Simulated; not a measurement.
# Cl8Li6Co, PBE: a self-consistent calculation at fixed positions

Program: an electronic-structure code (development build), plane waves with its own PAW datasets. The cell is strained, with displaced atoms. It was generated, and needn't be a real material.

## Input

Lengths are in Å, energies in eV and positions fractional. Keys for the starting density, mixing and convergence are left out.

```yaml
crystal:
  lattice:
    - [-0.279477, 5.159096, 5.033736]
    - [5.129923, -0.244484, 4.998744]
    - [5.113086, 5.107267, -0.227647]
  atoms:
    - { symbol: Cl, position: [0.759927, 0.222728, 0.264549] }
    - { symbol: Cl, position: [0.28727, 0.748234, 0.191919] }
    - { symbol: Cl, position: [0.237163, 0.750493, 0.784534] }
    - { symbol: Cl, position: [0.778363, 0.20366, 0.762888] }
    - { symbol: Cl, position: [0.227319, 0.233927, 0.744191] }
    - { symbol: Cl, position: [0.800345, 0.745723, 0.277171] }
    - { symbol: Cl, position: [0.291772, 0.229508, 0.271359] }
    - { symbol: Cl, position: [0.789281, 0.760924, 0.736301] }
    - { symbol: Li, position: [0.513436, 0.974448, 0.044515] }
    - { symbol: Li, position: [0.492961, 0.0157, 0.518536] }
    - { symbol: Li, position: [0.046832, 0.422339, 0.525173] }
    - { symbol: Li, position: [0.019934, 0.502876, 0.972375] }
    - { symbol: Li, position: [0.487417, 0.529445, 0.950903] }
    - { symbol: Li, position: [0.984119, 0.004933, 0.488195] }
    - { symbol: Co, position: [0.048888, 0.002373, 0.018351] }
kpoints:
  mp_grid: { grid: [3, 3, 3], shift: [0.5, 0.5, 0.5] }
magnetization:
  spin_polarized: false
scf:
  occupations: { method: fermi_dirac }
  lower_state_search: "off"
hamiltonian:
  pseudopotentials: { kind: paw }
  xc: pbe
basis:
  ecutwfc: 420
```

## Result

- Free energy: -15011.4317 eV per cell, -1000.7621 eV per atom (its zero depends on the PAW datasets)
- Energy extrapolated to zero smearing: -15011.3263 eV per cell
- Valence electrons: 91
- k-points at the start of the run: 14
- Spin: not polarised

Electrons near each atom are the smooth valence density's integral over a sphere (radii in Å: Cl 1.28, Li 1.40, Co 1.39). The spheres may overlap, only waves up to 11 Å⁻¹ are summed, and the values aren't ionic charges.

| Atom | Electrons |
|---|---|
| Cl 1 | 6.23 |
| Cl 2 | 6.29 |
| Cl 3 | 6.26 |
| Cl 4 | 6.21 |
| Cl 5 | 6.35 |
| Cl 6 | 6.19 |
| Cl 7 | 6.27 |
| Cl 8 | 6.26 |
| Li 9 | 2.60 |
| Li 10 | 2.76 |
| Li 11 | 2.96 |
| Li 12 | 2.57 |
| Li 13 | 2.73 |
| Li 14 | 2.78 |
| Co 15 | 16.43 |

Long-wave Fourier components of the smooth valence density, as its integral over the cell times exp(-iG·r), in electrons:

| h k l | d, Å | Re | Im |
|---|---|---|---|
| 1 0 0 | 6.155 | 17.9 | -5.54 |
| 0 1 0 | 6.100 | 20.1 | -0.36 |
| 0 0 1 | 6.082 | 16.0 | -0.43 |
| 1 1 1 | 5.732 | 19.9 | -6.62 |
| 0 1 1 | 5.250 | 9.73 | 2.23 |
| 1 0 1 | 5.246 | 9.50 | -5.16 |
| 1 1 0 | 5.122 | 10.2 | -1.83 |
| 1 -1 0 | 3.823 | 9.91 | -1.33 |
| 1 0 -1 | 3.766 | 8.66 | -9.11 |
| 0 1 -1 | 3.739 | 9.62 | 6.50 |
| 1 1 2 | 3.608 | 7.05 | -8.04 |
| 2 1 1 | 3.595 | 6.65 | -13.4 |
| 1 2 1 | 3.574 | 8.77 | -7.52 |
| 1 -1 -1 | 3.245 | 10.6 | -2.44 |

This state isn't known to be the ground state.
